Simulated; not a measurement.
# COBH5, PBE: a self-consistent calculation at fixed positions

Program: an electronic-structure code (development build), plane waves with its own PAW datasets. The system is an isolated atom, molecule or cluster in a periodic box.

## Input

Lengths are in Å, energies in eV and positions fractional. Keys for the starting density, mixing and convergence are left out.

```yaml
crystal:
  lattice:
    - [13.709141, 0.0, 0.0]
    - [0.0, 13.24502, 0.0]
    - [0.0, 0.0, 14.050343]
  atoms:
    - { symbol: C, position: [0.53041474, 0.530311176, 0.568295492] }
    - { symbol: O, position: [0.474424906, 0.551024933, 0.485871652] }
    - { symbol: B, position: [0.471606362, 0.460516813, 0.423238769] }
    - { symbol: H, position: [0.493676489, 0.464180201, 0.606200869] }
    - { symbol: H, position: [0.532520905, 0.590267268, 0.613751898] }
    - { symbol: H, position: [0.604138695, 0.498990027, 0.548433869] }
    - { symbol: H, position: [0.395861305, 0.409732732, 0.422133263] }
    - { symbol: H, position: [0.533486396, 0.432905821, 0.386248102] }
kpoints:
  mp_grid: { grid: [1, 1, 1], shift: [0.0, 0.0, 0.0] }
magnetization:
  spin_polarized: false
scf:
  occupations: { method: fermi_dirac, width: 0.0142 }
  lower_state_search: "off"
hamiltonian:
  pseudopotentials: { kind: paw }
  xc: pbe
basis:
  ecutwfc: 420
```

## Result

- Free energy: -1052.6925 eV per cell, -131.5866 eV per atom (its zero depends on the PAW datasets)
- Energy extrapolated to zero smearing: -1052.6925 eV per cell
- Valence electrons: 18
- k-points at the start of the run: 1
- Spin: not polarised

Electrons near each atom are the smooth valence density's integral over a sphere (radii in Å: C 1.06, O 0.95, B 1.15, H 0.66). The spheres may overlap, only waves up to 11 Å⁻¹ are summed, and the values aren't ionic charges.

| Atom | Electrons |
|---|---|
| C 1 | 4.75 |
| O 2 | 5.90 |
| B 3 | 3.55 |
| H 4 | 0.83 |
| H 5 | 0.97 |
| H 6 | 0.84 |
| H 7 | 0.77 |
| H 8 | 0.92 |

Long-wave Fourier components of the smooth valence density, as its integral over the cell times exp(-iG·r), in electrons:

| h k l | d, Å | Re | Im |
|---|---|---|---|
| 0 0 1 | 14.050 | -16.1 | 0.15 |
| 1 0 0 | 13.709 | -16.9 | -0.42 |
| 0 1 0 | 13.245 | -16.6 | 1.32 |
| 1 0 1 | 9.812 | 14.1 | 0.27 |
| 1 0 -1 | 9.812 | 16.1 | 0.67 |
| 0 1 1 | 9.638 | 13.8 | -1.65 |
| 0 1 -1 | 9.638 | 16.0 | -1.18 |
| 1 1 0 | 9.525 | 15.4 | -1.09 |
| 1 -1 0 | 9.525 | 15.9 | 1.69 |
| 1 1 1 | 7.884 | -11.8 | 1.38 |
| 1 1 -1 | 7.884 | -15.7 | 0.83 |
| 1 -1 1 | 7.884 | -14.3 | -1.56 |
| 1 -1 -1 | 7.884 | -14.1 | -2.08 |
| 0 0 2 | 7.025 | 11.2 | -0.18 |

This state isn't known to be the ground state.
